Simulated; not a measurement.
# Sn2ZnNa6, a composed functional: a self-consistent calculation at fixed positions

Program: an electronic-structure code (development build), plane waves with its own PAW datasets. The cell is strained, with displaced atoms. It was generated, and needn't be a real material.

## Input

Lengths are in Å, energies in eV and positions fractional. Keys for the starting density, mixing and convergence are left out.

```yaml
crystal:
  lattice:
    - [0.060275, 5.478529, 0.017315]
    - [5.209725, -2.683778, -0.071214]
    - [1.474596, -0.014777, -9.306228]
  atoms:
    - { symbol: Sn, position: [0.150779, 0.286972, 0.751704] }
    - { symbol: Sn, position: [0.861661, 0.729467, 0.252419] }
    - { symbol: Zn, position: [0.006619, 0.009367, 0.999198] }
    - { symbol: Na, position: [0.464091, 0.935528, 0.730952] }
    - { symbol: Na, position: [0.535101, 0.074068, 0.281995] }
    - { symbol: Na, position: [0.281646, 0.580655, 0.075867] }
    - { symbol: Na, position: [0.701754, 0.41841, 0.929368] }
    - { symbol: Na, position: [0.175052, 0.345927, 0.410929] }
    - { symbol: Na, position: [0.835662, 0.658645, 0.586493] }
kpoints:
  mp_grid: { grid: [4, 4, 2], shift: [0.0, 0.5, 0.0] }
magnetization:
  spin_polarized: false
scf:
  occupations: { method: fermi_dirac, width: 0.1487 }
  lower_state_search: "off"
hamiltonian:
  pseudopotentials: { kind: paw }
  xc: { exchange: b88, correlation: lyp }
basis:
  ecutwfc: 420
```

## Result

- Free energy: -24348.0544 eV per cell, -2705.3394 eV per atom (its zero depends on the PAW datasets)
- Energy extrapolated to zero smearing: -24347.9972 eV per cell
- Valence electrons: 94
- k-points at the start of the run: 16
- Spin: not polarised

Electrons near each atom are the smooth valence density's integral over a sphere (radii in Å: Sn 1.40, Zn 1.40, Na 1.40). The spheres may overlap, only waves up to 11 Å⁻¹ are summed, and the values aren't ionic charges.

| Atom | Electrons |
|---|---|
| Sn 1 | 12.31 |
| Sn 2 | 12.30 |
| Zn 3 | 11.22 |
| Na 4 | 8.24 |
| Na 5 | 8.24 |
| Na 6 | 8.25 |
| Na 7 | 8.24 |
| Na 8 | 8.23 |
| Na 9 | 8.23 |

Long-wave Fourier components of the smooth valence density, as its integral over the cell times exp(-iG·r), in electrons:

| h k l | d, Å | Re | Im |
|---|---|---|---|
| 0 0 1 | 9.288 | 9.46 | -0.20 |
| 0 1 0 | 5.165 | -1.93 | -0.74 |
| 1 0 0 | 4.885 | 12.8 | -1.47 |
| 0 1 1 | 4.876 | 15.6 | -1.26 |
| 1 -1 0 | 4.795 | 13.3 | -0.46 |
| 0 0 2 | 4.644 | -10.4 | 1.67 |
| 1 0 1 | 4.461 | 9.60 | -1.49 |
| 1 -1 -1 | 4.415 | 8.60 | 0.63 |
| 0 1 -1 | 4.222 | -8.14 | -0.38 |
| 1 0 -1 | 4.198 | -3.88 | 0.12 |
| 1 -1 1 | 4.122 | -2.45 | 0.32 |
| 0 1 2 | 3.784 | 7.42 | 0.52 |
| 1 0 2 | 3.497 | 10.9 | -0.99 |
| 1 -1 -2 | 3.485 | 9.99 | -0.60 |

This state isn't known to be the ground state.
